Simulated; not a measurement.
# Si4Hf4Pd4, a composed functional: a self-consistent calculation at fixed positions

Program: an electronic-structure code (development build), plane waves with its own PAW datasets. The cell is disordered. It was generated, and needn't be a real material.

## Input

Lengths are in Å, energies in eV and positions fractional. Keys for the starting density, mixing and convergence are left out.

```yaml
crystal:
  lattice:
    - [6.974169, 0.577001, -0.762471]
    - [0.845579, 4.574215, -3.928567]
    - [-0.01788, 1.655382, 5.405031]
  atoms:
    - { symbol: Si, position: [0.827207, 0.06645, 0.707807] }
    - { symbol: Si, position: [0.178209, 0.324359, 0.933587] }
    - { symbol: Si, position: [0.173737, 0.149334, 0.218365] }
    - { symbol: Si, position: [0.802214, 0.444194, 0.00738] }
    - { symbol: Hf, position: [0.32815, 0.925679, 0.530194] }
    - { symbol: Hf, position: [0.803583, 0.271099, 0.372241] }
    - { symbol: Hf, position: [0.025328, 0.633435, 0.388467] }
    - { symbol: Hf, position: [0.401105, 0.460573, 0.633921] }
    - { symbol: Pd, position: [0.037628, 0.812607, 0.92765] }
    - { symbol: Pd, position: [0.635646, 0.873582, 0.218528] }
    - { symbol: Pd, position: [0.687016, 0.757463, 0.734059] }
    - { symbol: Pd, position: [0.531959, 0.226303, 0.976449] }
kpoints:
  mp_grid: { grid: [3, 4, 4], shift: [0.0, 0.5, 0.0] }
magnetization:
  spin_polarized: false
scf:
  occupations: { method: fermi_dirac }
  lower_state_search: "off"
hamiltonian:
  pseudopotentials: { kind: paw }
  xc: { exchange: b88, correlation: pbe }
basis:
  ecutwfc: 420
```

## Result

- Free energy: -93545.5995 eV per cell, -7795.4666 eV per atom (its zero depends on the PAW datasets)
- Energy extrapolated to zero smearing: -93545.4732 eV per cell
- Valence electrons: 192
- k-points at the start of the run: 24
- Spin: not polarised

Electrons near each atom are the smooth valence density's integral over a sphere (radii in Å: Si 1.40, Hf 1.40, Pd 1.40). The spheres may overlap, only waves up to 11 Å⁻¹ are summed, and the values aren't ionic charges.

| Atom | Electrons |
|---|---|
| Si 1 | 3.90 |
| Si 2 | 3.72 |
| Si 3 | 3.68 |
| Si 4 | 3.76 |
| Hf 5 | 24.02 |
| Hf 6 | 24.13 |
| Hf 7 | 24.26 |
| Hf 8 | 23.90 |
| Pd 9 | 17.41 |
| Pd 10 | 17.40 |
| Pd 11 | 17.59 |
| Pd 12 | 17.59 |

Long-wave Fourier components of the smooth valence density, as the integral over the cell of the density times exp(-iG·r), in electrons:

| h k l | d, Å | Re | Im |
|---|---|---|---|
| 1 0 0 | 6.777 | -11.1 | 11.0 |
| 0 1 0 | 5.398 | 0.47 | 18.1 |
| 0 0 1 | 5.185 | -33.8 | 0.51 |
| 1 1 0 | 4.881 | -0.03 | 23.2 |
| 0 1 -1 | 4.790 | 25.3 | -1.20 |
| 1 1 -1 | 4.352 | -0.17 | 15.4 |
| 1 0 1 | 4.174 | 19.3 | -9.57 |
| 1 0 -1 | 4.065 | -20.8 | 38.8 |
| 1 -1 0 | 3.774 | -20.0 | -17.8 |
| 1 -1 1 | 3.583 | 28.9 | 34.0 |
| 2 0 0 | 3.389 | 7.38 | 6.30 |
| 2 1 0 | 3.276 | 9.98 | -0.43 |
| 0 1 1 | 3.171 | 3.17 | -11.3 |
| 1 1 1 | 3.078 | -12.5 | 29.8 |

This state isn't known to be the ground state.
